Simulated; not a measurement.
# Cd6Tb2, PBE +U: a self-consistent calculation at fixed positions

Program: an electronic-structure code (development build), plane waves with its own PAW datasets. The cell is a known structure type with other elements put in, at an estimated volume. It was generated, and needn't be a real material.

## Input

Lengths are in Å, energies in eV and positions fractional. Keys for the starting density, mixing and convergence are left out.

```yaml
crystal:
  lattice:
    - [3.48785937, 5.37934458, 0.0]
    - [3.48785937, -5.37934458, 0.0]
    - [0.0, 0.0, -4.79011244]
  atoms:
    - { symbol: Cd, position: [0.8249, 0.1751, 0.75] }
    - { symbol: Cd, position: [0.1751, 0.8249, 0.25] }
    - { symbol: Tb, position: [0.3679, 0.6321, 0.75], spin: 6.0 }
    - { symbol: Tb, position: [0.6321, 0.3679, 0.25], spin: -6.0 }
    - { symbol: Cd, position: [0.3079, 0.1179, 0.75] }
    - { symbol: Cd, position: [0.6921, 0.8821, 0.25] }
    - { symbol: Cd, position: [0.1179, 0.3079, 0.25] }
    - { symbol: Cd, position: [0.8821, 0.6921, 0.75] }
kpoints:
  mp_grid: { grid: [3, 3, 4], shift: [0.0, 0.0, 0.0] }
magnetization:
  spin_polarized: true
scf:
  occupations: { method: fermi_dirac }
hamiltonian:
  pseudopotentials: { kind: paw }
  xc: pbe
  hubbard:
    projectors: all-electron-ortho-atomic
    sites: [{ species: Tb, l: f, u: 2.8, j: 0.7 }]
basis:
  ecutwfc: 420
```

## Result

- Free energy: -69415.8766 eV per cell, -8676.9846 eV per atom (its zero depends on the PAW datasets)
- Energy extrapolated to zero smearing: -69415.7769 eV per cell
- Valence electrons: 158
- k-points at the start of the run: 19 (the crystal's symmetry wasn't imposed)
- Spin: collinear
- Total spin moment of the cell: about 0.0 μB

Electrons near each atom are the smooth valence density's integral over a sphere (radii in Å: Cd 1.40, Tb 1.40). The spheres may overlap, only waves up to 11 Å⁻¹ are summed, and the values aren't ionic charges. The spin moments are the program's own, from other spheres that don't overlap.

| Atom | Electrons | Spin moment, μB |
|---|---|---|
| Cd 1 | 18.81 | 0.00 |
| Cd 2 | 18.82 | 0.00 |
| Tb 3 | 16.75 | 5.94 |
| Tb 4 | 16.75 | -5.93 |
| Cd 5 | 18.85 | 0.00 |
| Cd 6 | 18.85 | 0.00 |
| Cd 7 | 18.85 | 0.00 |
| Cd 8 | 18.85 | 0.00 |

Long-wave Fourier components of the smooth valence density, as its integral over the cell times exp(-iG·r), in electrons:

| h k l | d, Å | Re | Im |
|---|---|---|---|
| 1 0 0 | 5.853 | 7.81 | 0.00 |
| 0 1 0 | 5.853 | 7.81 | 0.00 |
| 1 -1 0 | 5.379 | 2.35 | 0.00 |
| 0 1 1 | 3.707 | -0.35 | 0.00 |
| 0 1 -1 | 3.707 | 0.35 | 0.00 |
| 1 0 1 | 3.707 | 0.35 | 0.00 |
| 1 0 -1 | 3.707 | -0.35 | 0.00 |
| 1 -1 1 | 3.577 | 5.65 | 0.00 |
| 1 -1 -1 | 3.577 | -5.65 | 0.00 |
| 1 1 0 | 3.488 | 2.34 | 0.00 |
| 2 -1 0 | 3.189 | -11.5 | 0.00 |
| 1 -2 0 | 3.189 | -11.5 | 0.00 |
| 2 0 0 | 2.926 | -35.0 | 0.00 |
| 0 2 0 | 2.926 | -35.0 | 0.00 |

This state isn't known to be the ground state. An open f shell has many self-consistent states, and a run often ends in a higher one.
